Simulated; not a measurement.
# CrO2, a composed functional: a self-consistent calculation at fixed positions

Program: an electronic-structure code (development build), plane waves with its own PAW datasets. The cell is a known structure type with other elements put in, at an estimated volume. It was generated, and needn't be a real material.

## Input

Lengths are in Å, energies in eV and positions fractional. Keys for the starting density, mixing and convergence are left out.

```yaml
crystal:
  lattice:
    - [0.0, 2.303364, 2.303364]
    - [2.303364, 0.0, 2.303364]
    - [2.303364, 2.303364, 0.0]
  atoms:
    - { symbol: Cr, position: [0.0, 0.0, 0.0], spin: 3.0 }
    - { symbol: O, position: [0.25, 0.25, 0.25], spin: 0.0 }
    - { symbol: O, position: [0.75, 0.75, 0.75], spin: 0.0 }
kpoints:
  mp_grid: { grid: [4, 4, 4], shift: [0, 0, 0] }
magnetization:
  spin_polarized: true
scf:
  occupations: { method: fermi_dirac }
hamiltonian:
  pseudopotentials: { kind: paw }
  xc: { preset: r2scan0, exx: 0.373 }
basis:
  ecutwfc: 500
```

## Result

The hybrid ran on the mesh above. Its free energy and density were then corrected to a 7×7×7 mesh, by adding the change that an r2SCAN run showed between the two meshes.

- Free energy: -4516.2466 eV per cell, -1505.4155 eV per atom (its zero depends on the PAW datasets)
- Valence electrons: 26
- k-points at the start of the run: 8
- Spin: collinear
- Total spin moment of the cell: about 2.0 μB

Electrons near each atom are the smooth valence density's integral over a sphere (radii in Å: Cr 1.40, O 0.95). The spheres may overlap, only waves up to 11 Å⁻¹ are summed, and the values aren't ionic charges. The spin moments are the program's own, from other spheres that don't overlap.

| Atom | Electrons | Spin moment, μB |
|---|---|---|
| Cr 1 | 14.29 | 1.97 |
| O 2 | 5.87 | -0.14 |
| O 3 | 5.87 | -0.14 |

Long-wave Fourier components of the smooth valence density, as its integral over the cell times exp(-iG·r), in electrons:

| h k l | d, Å | Re | Im |
|---|---|---|---|
| 0 0 1 | 2.660 | 8.41 | 0.00 |
| 0 1 0 | 2.660 | 8.41 | 0.00 |
| 1 0 0 | 2.660 | 8.41 | 0.00 |
| 1 1 1 | 2.660 | 8.41 | 0.00 |
| 0 1 1 | 2.303 | 0.17 | 0.00 |
| 1 0 1 | 2.303 | 0.17 | 0.00 |
| 1 1 0 | 2.303 | 0.17 | 0.00 |
| 0 1 -1 | 1.629 | 9.37 | 0.00 |
| 1 0 -1 | 1.629 | 9.37 | 0.00 |
| 1 1 2 | 1.629 | 9.37 | 0.00 |
| 1 2 1 | 1.629 | 9.37 | 0.00 |
| 1 -1 0 | 1.629 | 9.37 | 0.00 |
| 2 1 1 | 1.629 | 9.37 | 0.00 |
| 0 1 2 | 1.389 | 3.82 | 0.00 |

This state isn't known to be the ground state. A hybrid can settle in a wrong state on a partly filled d or f shell, so these values are doubtful.
